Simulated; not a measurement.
# HgCrO3, r2SCAN: a self-consistent calculation at fixed positions

Program: an electronic-structure code (development build), plane waves with its own PAW datasets. The cell is a known structure type with other elements put in, at an estimated volume. It was generated, and needn't be a real material.

## Input

Lengths are in Å, energies in eV and positions fractional. Keys for the starting density, mixing and convergence are left out.

```yaml
crystal:
  lattice:
    - [3.73228414, 0.0, 0.0]
    - [0.0, 3.73228414, 0.0]
    - [0.0, 0.0, 3.97218287]
  atoms:
    - { symbol: Hg, position: [0.0, 0.0, 0.0] }
    - { symbol: Cr, position: [0.5, 0.5, 0.539] }
    - { symbol: O, position: [0.5, 0.5, 0.114] }
    - { symbol: O, position: [0.5, 0.0, 0.617] }
    - { symbol: O, position: [0.0, 0.5, 0.617] }
kpoints:
  mp_grid: { grid: [5, 5, 5], shift: [0.5, 0.5, 0.0] }
magnetization:
  spin_polarized: false
scf:
  occupations: { method: fermi_dirac, width: 0.0114 }
  lower_state_search: "off"
hamiltonian:
  pseudopotentials: { kind: paw }
  xc: r2scan
basis:
  ecutwfc: 500
```

## Result

- Free energy: -18913.5483 eV per cell, -3782.7097 eV per atom (its zero depends on the PAW datasets)
- Energy extrapolated to zero smearing: -18913.5467 eV per cell
- Valence electrons: 52
- k-points at the start of the run: 18
- Spin: not polarised

Electrons near each atom are the smooth valence density's integral over a sphere (radii in Å: Hg 1.40, Cr 1.40, O 0.95). The spheres may overlap, only waves up to 11 Å⁻¹ are summed, and the values aren't ionic charges.

| Atom | Electrons |
|---|---|
| Hg 1 | 18.44 |
| Cr 2 | 15.02 |
| O 3 | 5.69 |
| O 4 | 5.72 |
| O 5 | 5.72 |

Long-wave Fourier components of the smooth valence density, as its integral over the cell times exp(-iG·r), in electrons:

| h k l | d, Å | Re | Im |
|---|---|---|---|
| 0 0 1 | 3.972 | 0.85 | 6.05 |
| 0 1 0 | 3.732 | -0.78 | 0.00 |
| 1 0 0 | 3.732 | -0.78 | 0.00 |
| 0 1 1 | 2.720 | 16.7 | 0.69 |
| 0 1 -1 | 2.720 | 16.7 | -0.69 |
| 1 0 1 | 2.720 | 16.7 | 0.69 |
| 1 0 -1 | 2.720 | 16.7 | -0.69 |
| 1 1 0 | 2.639 | 15.4 | 0.00 |
| 1 -1 0 | 2.639 | 15.4 | 0.00 |
| 1 1 1 | 2.198 | 9.62 | -5.09 |
| 1 1 -1 | 2.198 | 9.62 | 5.09 |
| 1 -1 1 | 2.198 | 9.62 | -5.09 |
| 1 -1 -1 | 2.198 | 9.62 | 5.09 |
| 0 0 2 | 1.986 | 14.6 | -12.0 |

This state isn't known to be the ground state.
